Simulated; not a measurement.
# TeI2Bi2, a composed functional: a self-consistent calculation at fixed positions

Program: an electronic-structure code (development build), plane waves with its own PAW datasets. The cell is a crystal's, with a point defect. It was generated, and needn't be a real material.

## Input

Lengths are in Å, energies in eV and positions fractional. Keys for the starting density, mixing and convergence are left out.

```yaml
crystal:
  lattice:
    - [6.579116, 3.803041, 0.005204]
    - [-2.197313, 3.810444, -0.001855]
    - [0.005551, -0.000163, 6.907513]
  atoms:
    - { symbol: Te, position: [0.303901, 0.04937, 0.405978] }
    - { symbol: I, position: [0.158932, 0.488246, 0.721899] }
    - { symbol: I, position: [0.648101, 0.991528, 0.729324] }
    - { symbol: Bi, position: [0.997535, 0.009503, 0.9772] }
    - { symbol: Bi, position: [0.509556, 0.514288, 0.998128] }
kpoints:
  mp_grid: { grid: [3, 4, 3], shift: [0.5, 0.0, 0.0] }
magnetization:
  spin_polarized: false
scf:
  occupations: { method: fermi_dirac, width: 0.0506 }
  lower_state_search: "off"
hamiltonian:
  pseudopotentials: { kind: paw }
  xc: { exchange: rpbe, correlation: lyp }
basis:
  ecutwfc: 420
```

## Result

- Free energy: -46811.3936 eV per cell, -9362.2787 eV per atom (its zero depends on the PAW datasets)
- Energy extrapolated to zero smearing: -46811.3854 eV per cell
- Valence electrons: 80
- k-points at the start of the run: 19
- Spin: not polarised

Electrons near each atom are the smooth valence density's integral over a sphere (radii in Å: Te 1.40, I 1.40, Bi 1.40). The spheres may overlap, only waves up to 11 Å⁻¹ are summed, and the values aren't ionic charges.

| Atom | Electrons |
|---|---|
| Te 1 | 13.97 |
| I 2 | 15.05 |
| I 3 | 15.07 |
| Bi 4 | 12.66 |
| Bi 5 | 12.65 |

Long-wave Fourier components of the smooth valence density, as its integral over the cell times exp(-iG·r), in electrons:

| h k l | d, Å | Re | Im |
|---|---|---|---|
| 1 0 0 | 7.599 | -5.65 | -13.3 |
| 0 0 1 | 6.907 | 9.20 | 23.8 |
| 1 0 1 | 5.115 | -3.18 | 14.8 |
| 1 0 -1 | 5.108 | 9.74 | 8.59 |
| 0 1 0 | 4.399 | 11.6 | -3.65 |
| 1 1 0 | 3.809 | -2.34 | 7.99 |
| 1 -1 0 | 3.805 | 6.64 | 10.3 |
| 2 0 0 | 3.800 | 2.16 | -16.2 |
| 0 1 -1 | 3.712 | -6.70 | 7.63 |
| 0 1 1 | 3.709 | -9.91 | -1.37 |
| 0 0 2 | 3.454 | 0.06 | 5.87 |
| 1 1 -1 | 3.335 | 46.0 | 11.1 |
| 1 1 1 | 3.335 | 2.87 | -6.26 |
| 1 -1 1 | 3.335 | -5.16 | -3.18 |

This state isn't known to be the ground state.
